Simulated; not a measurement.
# Ni5H2O2B2, r2SCAN: a self-consistent calculation at fixed positions

Program: an electronic-structure code (development build), plane waves with its own PAW datasets. The cell is a stack of two films. It was generated, and needn't be a real material.

## Input

Lengths are in Å, energies in eV and positions fractional. Keys for the starting density, mixing and convergence are left out.

```yaml
crystal:
  lattice:
    - [2.874218, 0.005172, -0.101195]
    - [-0.007986, -4.298676, -0.030672]
    - [-0.274751, 0.053927, 7.632621]
  atoms:
    - { symbol: Ni, position: [0.156859, 0.130029, 0.12577], spin: 2.0 }
    - { symbol: Ni, position: [0.630077, 0.107549, 0.379011], spin: -2.0 }
    - { symbol: Ni, position: [0.651211, 0.56075, 0.216911], spin: 2.0 }
    - { symbol: Ni, position: [0.1478, 0.55101, 0.472668], spin: -2.0 }
    - { symbol: H, position: [0.660702, 0.322395, 0.04474] }
    - { symbol: H, position: [0.13385, 0.338182, 0.306556] }
    - { symbol: Ni, position: [0.183296, 0.255116, 0.67278], spin: -2.0 }
    - { symbol: O, position: [0.138356, 0.448701, 0.908416] }
    - { symbol: O, position: [0.672015, 0.056763, 0.78308] }
    - { symbol: B, position: [0.172341, 0.744859, 0.895536] }
    - { symbol: B, position: [0.647504, 0.805526, 0.788749] }
kpoints:
  mp_grid: { grid: [6, 4, 3], shift: [0.0, 0.5, 0.5] }
magnetization:
  spin_polarized: true
scf:
  occupations: { method: fermi_dirac }
hamiltonian:
  pseudopotentials: { kind: paw }
  xc: r2scan
basis:
  ecutwfc: 500
```

## Result

- Free energy: -30697.5366 eV per cell, -2790.6851 eV per atom (its zero depends on the PAW datasets)
- Energy extrapolated to zero smearing: -30697.4331 eV per cell
- Valence electrons: 110
- k-points at the start of the run: 36
- Spin: collinear
- Total spin moment of the cell: about -2.9 μB

Electrons near each atom are the smooth valence density's integral over a sphere (radii in Å: Ni 1.38, H 0.66, O 0.95, B 1.15). The spheres may overlap, only waves up to 11 Å⁻¹ are summed, and the values aren't ionic charges. The spin moments are the program's own, from other spheres that don't overlap.

| Atom | Electrons | Spin moment, μB |
|---|---|---|
| Ni 1 | 17.96 | -0.25 |
| Ni 2 | 17.78 | -0.61 |
| Ni 3 | 17.88 | -0.46 |
| Ni 4 | 18.09 | -0.64 |
| H 5 | 0.67 | 0.00 |
| H 6 | 0.79 | 0.01 |
| Ni 7 | 18.45 | -1.01 |
| O 8 | 5.94 | -0.03 |
| O 9 | 6.27 | -0.01 |
| B 10 | 4.37 | 0.01 |
| B 11 | 5.52 | 0.00 |

Long-wave Fourier components of the smooth valence density, as its integral over the cell times exp(-iG·r), in electrons:

| h k l | d, Å | Re | Im |
|---|---|---|---|
| 0 0 1 | 7.618 | -12.4 | -16.8 |
| 0 1 0 | 4.298 | -7.14 | -26.8 |
| 0 0 2 | 3.809 | -11.0 | -4.07 |
| 0 1 -1 | 3.767 | 2.89 | -0.85 |
| 0 1 1 | 3.721 | 11.3 | 5.51 |
| 0 1 -2 | 2.871 | 6.13 | 6.17 |
| 1 0 0 | 2.869 | 4.45 | -12.8 |
| 0 1 2 | 2.830 | -17.3 | 6.81 |
| 1 0 -1 | 2.750 | -14.0 | -8.97 |
| 1 0 1 | 2.624 | 16.5 | 12.1 |
| 0 0 3 | 2.539 | -9.93 | -14.8 |
| 1 -1 0 | 2.391 | 6.33 | 11.6 |
| 1 1 0 | 2.381 | -19.4 | 1.24 |
| 1 0 -2 | 2.374 | 30.9 | -3.86 |

This state isn't known to be the ground state.
